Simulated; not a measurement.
# NaF11Zr2Pd, PBE: a self-consistent calculation at fixed positions

Program: an electronic-structure code (development build), plane waves with its own PAW datasets. The cell is strained, with displaced atoms. It was generated, and needn't be a real material.

## Input

Lengths are in Å, energies in eV and positions fractional. Keys for the starting density, mixing and convergence are left out.

```yaml
crystal:
  lattice:
    - [5.602775, -2.36417, 4.773124]
    - [-0.930337, 5.959087, -0.166938]
    - [-2.413226, -2.194655, 5.176778]
  atoms:
    - { symbol: Na, position: [0.028879, 0.002099, 0.007624] }
    - { symbol: F, position: [0.371674, 0.754839, 0.293719] }
    - { symbol: F, position: [0.637142, 0.232333, 0.745422] }
    - { symbol: F, position: [0.519681, 0.528964, 0.514438] }
    - { symbol: F, position: [0.675209, 0.218389, 0.207562] }
    - { symbol: F, position: [0.280694, 0.808251, 0.769364] }
    - { symbol: Zr, position: [0.238863, 0.510081, 0.493331] }
    - { symbol: Zr, position: [0.746964, 0.505187, 0.476988] }
    - { symbol: Pd, position: [0.514291, 0.986644, 0.970326] }
    - { symbol: F, position: [0.982433, 0.318458, 0.335677] }
    - { symbol: F, position: [0.021495, 0.6827, 0.64279] }
    - { symbol: F, position: [0.329151, 0.227492, 0.196369] }
    - { symbol: F, position: [0.677058, 0.788367, 0.784604] }
    - { symbol: F, position: [0.087862, 0.26226, 0.748237] }
    - { symbol: F, position: [0.912132, 0.762864, 0.302781] }
kpoints:
  mp_grid: { grid: [3, 4, 3], shift: [0.0, 0.5, 0.0] }
magnetization:
  spin_polarized: false
scf:
  occupations: { method: fermi_dirac }
  lower_state_search: "off"
hamiltonian:
  pseudopotentials: { kind: paw }
  xc: pbe
basis:
  ecutwfc: 420
```

## Result

- Free energy: -25731.1827 eV per cell, -1715.4122 eV per atom (its zero depends on the PAW datasets)
- Energy extrapolated to zero smearing: -25731.0660 eV per cell
- Valence electrons: 128
- k-points at the start of the run: 18
- Spin: not polarised

Electrons near each atom are the smooth valence density's integral over a sphere (radii in Å: Na 1.40, F 0.96, Zr 1.40, Pd 1.40). The spheres may overlap, only waves up to 11 Å⁻¹ are summed, and the values aren't ionic charges.

| Atom | Electrons |
|---|---|
| Na 1 | 8.23 |
| F 2 | 6.73 |
| F 3 | 6.68 |
| F 4 | 6.91 |
| F 5 | 6.76 |
| F 6 | 6.72 |
| Zr 7 | 10.18 |
| Zr 8 | 10.76 |
| Pd 9 | 17.20 |
| F 10 | 6.72 |
| F 11 | 6.73 |
| F 12 | 6.68 |
| F 13 | 6.75 |
| F 14 | 6.67 |
| F 15 | 6.74 |

Long-wave Fourier components of the smooth valence density, as its integral over the cell times exp(-iG·r), in electrons:

| h k l | d, Å | Re | Im |
|---|---|---|---|
| 1 0 0 | 6.764 | -8.77 | 0.36 |
| 0 0 1 | 5.627 | -7.05 | 2.03 |
| 0 1 0 | 5.337 | 0.62 | 2.67 |
| 1 -1 0 | 5.201 | -14.2 | 0.37 |
| 1 0 1 | 4.965 | -11.8 | -2.52 |
| 1 -1 1 | 4.851 | -11.6 | -3.07 |
| 0 1 -1 | 4.323 | 55.5 | -11.3 |
| 1 0 -1 | 3.883 | -10.0 | 1.27 |
| 2 -1 1 | 3.647 | 0.13 | -11.5 |
| 1 1 0 | 3.604 | -3.72 | -1.19 |
| 0 1 1 | 3.538 | 34.2 | -2.06 |
| 2 -1 0 | 3.481 | 34.3 | -2.16 |
| 2 0 0 | 3.382 | 11.3 | -9.76 |
| 2 0 1 | 3.274 | 41.0 | -4.93 |

This state isn't known to be the ground state.
